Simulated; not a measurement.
# Si2Mo2Y, r2SCAN: a self-consistent calculation at fixed positions

Program: an electronic-structure code (development build), plane waves with its own PAW datasets. The cell is a known structure type with other elements put in, then strained and with its atoms displaced. It was generated, and needn't be a real material.

## Input

Lengths are in Å, energies in eV and positions fractional. Keys for the starting density, mixing and convergence are left out.

```yaml
crystal:
  lattice:
    - [0.001103, 4.019947, 0.014936]
    - [4.023606, 0.001103, 0.007209]
    - [2.002749, 1.990624, -5.335382]
  atoms:
    - { symbol: Si, position: [0.371085, 0.35987, 0.251975] }
    - { symbol: Si, position: [0.62769, 0.618013, 0.764934] }
    - { symbol: Mo, position: [0.74222, 0.248167, 0.505997] }
    - { symbol: Mo, position: [0.244632, 0.759276, 0.506024] }
    - { symbol: "Y", position: [0.017581, 0.00618, 0.992711] }
kpoints:
  mp_grid: { grid: [5, 5, 4], shift: [0.5, 0.5, 0.5] }
magnetization:
  spin_polarized: false
scf:
  occupations: { method: gaussian, width: 0.0988 }
  lower_state_search: "off"
hamiltonian:
  pseudopotentials: { kind: paw }
  xc: r2scan
basis:
  ecutwfc: 500
```

## Result

- Free energy: -15075.1299 eV per cell, -3015.0260 eV per atom (its zero depends on the PAW datasets)
- Energy extrapolated to zero smearing: -15075.1196 eV per cell
- Valence electrons: 47
- k-points at the start of the run: 50
- Spin: not polarised

Electrons near each atom are the smooth valence density's integral over a sphere (radii in Å: Si 1.40, Mo 1.40, Y 1.40). The spheres may overlap, only waves up to 11 Å⁻¹ are summed, and the values aren't ionic charges.

| Atom | Electrons |
|---|---|
| Si 1 | 4.00 |
| Si 2 | 3.98 |
| Mo 3 | 12.98 |
| Mo 4 | 12.99 |
| Y 5 | 8.84 |

Long-wave Fourier components of the smooth valence density, as its integral over the cell times exp(-iG·r), in electrons:

| h k l | d, Å | Re | Im |
|---|---|---|---|
| 0 0 1 | 5.346 | -14.4 | 1.25 |
| 1 0 0 | 3.772 | 3.86 | -0.76 |
| 0 1 0 | 3.770 | 4.73 | -0.46 |
| 0 1 1 | 3.761 | 3.14 | 0.04 |
| 1 0 1 | 3.754 | 3.96 | -0.29 |
| 1 1 1 | 2.845 | -7.83 | -0.17 |
| 1 -1 0 | 2.843 | -7.78 | -1.45 |
| 1 0 -1 | 2.677 | 5.69 | -0.64 |
| 0 0 2 | 2.673 | 16.3 | -0.43 |
| 0 1 -1 | 2.673 | 5.12 | -0.24 |
| 0 1 2 | 2.663 | 5.96 | 0.17 |
| 1 0 2 | 2.657 | 5.36 | -0.20 |
| 1 1 0 | 2.519 | 16.5 | -0.39 |
| 1 -1 -1 | 2.513 | 16.5 | 0.81 |

This state isn't known to be the ground state.
